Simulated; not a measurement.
# Ce4Fe8, PBE: a self-consistent calculation at fixed positions

Program: an electronic-structure code (development build), plane waves with its own PAW datasets. The cell is disordered. It was generated, and needn't be a real material.

## Input

Lengths are in Å, energies in eV and positions fractional. Keys for the starting density, mixing and convergence are left out.

```yaml
crystal:
  lattice:
    - [7.149572, 1.161075, 0.491247]
    - [-0.892567, 6.273644, -0.443176]
    - [0.816005, 0.337345, 6.046354]
  atoms:
    - { symbol: Ce, position: [0.93278, 0.155818, 0.82519] }
    - { symbol: Ce, position: [0.46617, 0.194916, 0.032237] }
    - { symbol: Ce, position: [0.63631, 0.652653, 0.813009] }
    - { symbol: Ce, position: [0.182645, 0.784965, 0.027235] }
    - { symbol: Fe, position: [0.540822, 0.467752, 0.401628] }
    - { symbol: Fe, position: [0.693037, 0.882049, 0.223076] }
    - { symbol: Fe, position: [0.829961, 0.200999, 0.385416] }
    - { symbol: Fe, position: [0.441524, 0.082441, 0.516358] }
    - { symbol: Fe, position: [0.27079, 0.412647, 0.722109] }
    - { symbol: Fe, position: [0.143597, 0.380625, 0.365344] }
    - { symbol: Fe, position: [0.949643, 0.814218, 0.481472] }
    - { symbol: Fe, position: [0.853315, 0.520446, 0.146131] }
kpoints:
  mp_grid: { grid: [3, 3, 3], shift: [0.5, 0.5, 0.0] }
magnetization:
  spin_polarized: false
scf:
  occupations: { method: fermi_dirac }
  lower_state_search: "off"
hamiltonian:
  pseudopotentials: { kind: paw }
  xc: pbe
basis:
  ecutwfc: 420
```

## Result

- Free energy: -62134.7470 eV per cell, -5177.8956 eV per atom (its zero depends on the PAW datasets)
- Energy extrapolated to zero smearing: -62134.0340 eV per cell
- Valence electrons: 176
- k-points at the start of the run: 14
- Spin: not polarised

Electrons near each atom are the smooth valence density's integral over a sphere (radii in Å: Ce 1.40, Fe 1.40). The spheres may overlap, only waves up to 11 Å⁻¹ are summed, and the values aren't ionic charges.

| Atom | Electrons |
|---|---|
| Ce 1 | 9.36 |
| Ce 2 | 9.41 |
| Ce 3 | 9.36 |
| Ce 4 | 9.35 |
| Fe 5 | 15.40 |
| Fe 6 | 15.46 |
| Fe 7 | 15.42 |
| Fe 8 | 15.23 |
| Fe 9 | 15.48 |
| Fe 10 | 15.25 |
| Fe 11 | 15.26 |
| Fe 12 | 15.51 |

Long-wave Fourier components of the smooth valence density, as its integral over the cell times exp(-iG·r), in electrons:

| h k l | d, Å | Re | Im |
|---|---|---|---|
| 1 0 0 | 7.100 | 1.07 | 16.0 |
| 0 1 0 | 6.347 | -13.4 | -16.4 |
| 0 0 1 | 5.974 | -27.1 | -27.6 |
| 1 0 1 | 5.126 | 29.6 | -4.79 |
| 1 1 0 | 4.785 | -18.2 | 20.2 |
| 1 -1 0 | 4.681 | 13.1 | 4.28 |
| 0 1 -1 | 4.433 | -5.13 | 14.6 |
| 0 1 1 | 4.272 | -0.84 | 17.2 |
| 1 0 -1 | 4.164 | -26.0 | 9.36 |
| 1 -1 1 | 4.019 | -14.7 | 8.27 |
| 1 1 1 | 3.958 | -3.96 | -8.78 |
| 2 0 0 | 3.550 | 0.28 | 11.8 |
| 1 1 -1 | 3.546 | 0.68 | -25.2 |
| 1 -1 -1 | 3.421 | -8.39 | -15.4 |

This state isn't known to be the ground state.
